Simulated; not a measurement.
# Zn8Br4N4, PBE: a self-consistent calculation at fixed positions

Program: an electronic-structure code (development build), plane waves with its own PAW datasets. The cell is a known structure type with other elements put in, then strained and with its atoms displaced. It was generated, and needn't be a real material.

## Input

Lengths are in Å, energies in eV and positions fractional. Keys for the starting density, mixing and convergence are left out.

```yaml
crystal:
  lattice:
    - [6.400725, 0.101784, -0.066555]
    - [0.122632, 7.442411, 0.032427]
    - [-0.064419, 0.02605, 6.437896]
  atoms:
    - { symbol: Zn, position: [0.373336, 0.333946, 0.683902] }
    - { symbol: Zn, position: [0.619112, 0.676834, 0.196365] }
    - { symbol: Zn, position: [0.147397, 0.833178, 0.172993] }
    - { symbol: Zn, position: [0.88465, 0.179267, 0.679803] }
    - { symbol: Zn, position: [0.033655, 0.449129, 0.331751] }
    - { symbol: Zn, position: [0.965982, 0.560928, 0.816406] }
    - { symbol: Zn, position: [0.471349, 0.950199, 0.819586] }
    - { symbol: Zn, position: [0.541189, 0.062892, 0.319286] }
    - { symbol: Br, position: [0.586158, 0.630067, 0.629896] }
    - { symbol: Br, position: [0.409009, 0.368669, 0.124262] }
    - { symbol: Br, position: [0.929862, 0.125815, 0.131953] }
    - { symbol: Br, position: [0.089917, 0.87951, 0.624608] }
    - { symbol: "N", position: [0.079, 0.371902, 0.629077] }
    - { symbol: "N", position: [0.9275, 0.623645, 0.132841] }
    - { symbol: "N", position: [0.42352, 0.870664, 0.122513] }
    - { symbol: "N", position: [0.573809, 0.138859, 0.621878] }
kpoints:
  mp_grid: { grid: [3, 3, 3], shift: [0.0, 0.5, 0.5] }
magnetization:
  spin_polarized: false
scf:
  occupations: { method: fermi_dirac }
  lower_state_search: "off"
hamiltonian:
  pseudopotentials: { kind: paw }
  xc: pbe
basis:
  ecutwfc: 420
```

## Result

- Free energy: -39225.6174 eV per cell, -2451.6011 eV per atom (its zero depends on the PAW datasets)
- Energy extrapolated to zero smearing: -39225.6173 eV per cell
- Valence electrons: 144
- k-points at the start of the run: 14
- Spin: not polarised

Electrons near each atom are the smooth valence density's integral over a sphere (radii in Å: Zn 1.40, Br 1.40, N 1.02). The spheres may overlap, only waves up to 11 Å⁻¹ are summed, and the values aren't ionic charges.

| Atom | Electrons |
|---|---|
| Zn 1 | 11.54 |
| Zn 2 | 11.40 |
| Zn 3 | 11.53 |
| Zn 4 | 11.37 |
| Zn 5 | 11.47 |
| Zn 6 | 11.25 |
| Zn 7 | 11.24 |
| Zn 8 | 11.23 |
| Br 9 | 6.11 |
| Br 10 | 6.08 |
| Br 11 | 6.08 |
| Br 12 | 6.08 |
| N 13 | 4.85 |
| N 14 | 4.74 |
| N 15 | 4.87 |
| N 16 | 4.77 |

Long-wave Fourier components of the smooth valence density, as its integral over the cell times exp(-iG·r), in electrons:

| h k l | d, Å | Re | Im |
|---|---|---|---|
| 0 1 0 | 7.439 | -0.18 | -0.72 |
| 0 0 1 | 6.437 | -1.40 | 0.19 |
| 1 0 0 | 6.397 | -0.53 | -1.99 |
| 1 1 0 | 4.930 | -22.5 | -1.30 |
| 0 1 1 | 4.889 | 21.1 | 18.7 |
| 0 1 -1 | 4.846 | -17.1 | 20.9 |
| 1 -1 0 | 4.774 | -23.1 | 0.66 |
| 1 0 -1 | 4.585 | -0.83 | -3.40 |
| 1 0 1 | 4.491 | -0.95 | -0.22 |
| 1 1 -1 | 3.933 | 5.91 | -6.60 |
| 1 1 1 | 3.895 | -4.16 | -8.51 |
| 1 -1 -1 | 3.874 | 2.97 | -9.48 |
| 1 -1 1 | 3.796 | -3.93 | -7.49 |
| 0 2 0 | 3.720 | 6.09 | -0.46 |

This state isn't known to be the ground state.
